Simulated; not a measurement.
# Tl2I2F2, PBE: a self-consistent calculation at fixed positions

Program: an electronic-structure code (development build), plane waves with its own PAW datasets. The cell is a known structure type with other elements put in, then strained and with its atoms displaced. It was generated, and needn't be a real material.

## Input

Lengths are in Å, energies in eV and positions fractional. Keys for the starting density, mixing and convergence are left out.

```yaml
crystal:
  lattice:
    - [4.49308, 0.000639, 4.6e-05]
    - [0.000639, 4.448273, -0.007934]
    - [8.0e-05, -0.013574, 7.728304]
  atoms:
    - { symbol: Tl, position: [0.275998, 0.279844, 0.183905] }
    - { symbol: Tl, position: [0.754906, 0.687527, 0.878773] }
    - { symbol: I, position: [0.215104, 0.25221, 0.643458] }
    - { symbol: I, position: [0.730301, 0.700653, 0.36849] }
    - { symbol: F, position: [0.780658, 0.281341, 0.973633] }
    - { symbol: F, position: [0.193598, 0.798394, 0.973486] }
kpoints:
  mp_grid: { grid: [4, 4, 3], shift: [0.0, 0.5, 0.5] }
magnetization:
  spin_polarized: false
scf:
  occupations: { method: fermi_dirac }
  lower_state_search: "off"
hamiltonian:
  pseudopotentials: { kind: paw }
  xc: pbe
basis:
  ecutwfc: 420
```

## Result

- Free energy: -39529.9595 eV per cell, -6588.3266 eV per atom (its zero depends on the PAW datasets)
- Energy extrapolated to zero smearing: -39529.8799 eV per cell
- Valence electrons: 74
- k-points at the start of the run: 24
- Spin: not polarised

Electrons near each atom are the smooth valence density's integral over a sphere (radii in Å: Tl 1.40, I 1.40, F 0.96). The spheres may overlap, only waves up to 11 Å⁻¹ are summed, and the values aren't ionic charges.

| Atom | Electrons |
|---|---|
| Tl 1 | 11.14 |
| Tl 2 | 11.30 |
| I 3 | 14.98 |
| I 4 | 15.02 |
| F 5 | 6.72 |
| F 6 | 6.66 |

Long-wave Fourier components of the smooth valence density, as its integral over the cell times exp(-iG·r), in electrons:

| h k l | d, Å | Re | Im |
|---|---|---|---|
| 0 0 1 | 7.728 | 6.20 | 0.38 |
| 1 0 0 | 4.493 | 3.37 | 0.51 |
| 0 1 0 | 4.448 | -8.80 | -1.40 |
| 1 0 1 | 3.884 | 6.70 | 7.34 |
| 1 0 -1 | 3.884 | -2.21 | -2.99 |
| 0 0 2 | 3.864 | 2.18 | 6.48 |
| 0 1 -1 | 3.861 | -4.56 | -0.09 |
| 0 1 1 | 3.849 | 5.10 | 3.77 |
| 1 1 0 | 3.162 | -22.6 | -8.48 |
| 1 -1 0 | 3.161 | 24.4 | -5.73 |
| 1 0 2 | 2.930 | -27.7 | 4.99 |
| 1 0 -2 | 2.930 | 33.9 | 7.77 |
| 1 1 -1 | 2.929 | 12.7 | -0.67 |
| 1 -1 1 | 2.928 | -15.6 | -8.52 |

This state isn't known to be the ground state.
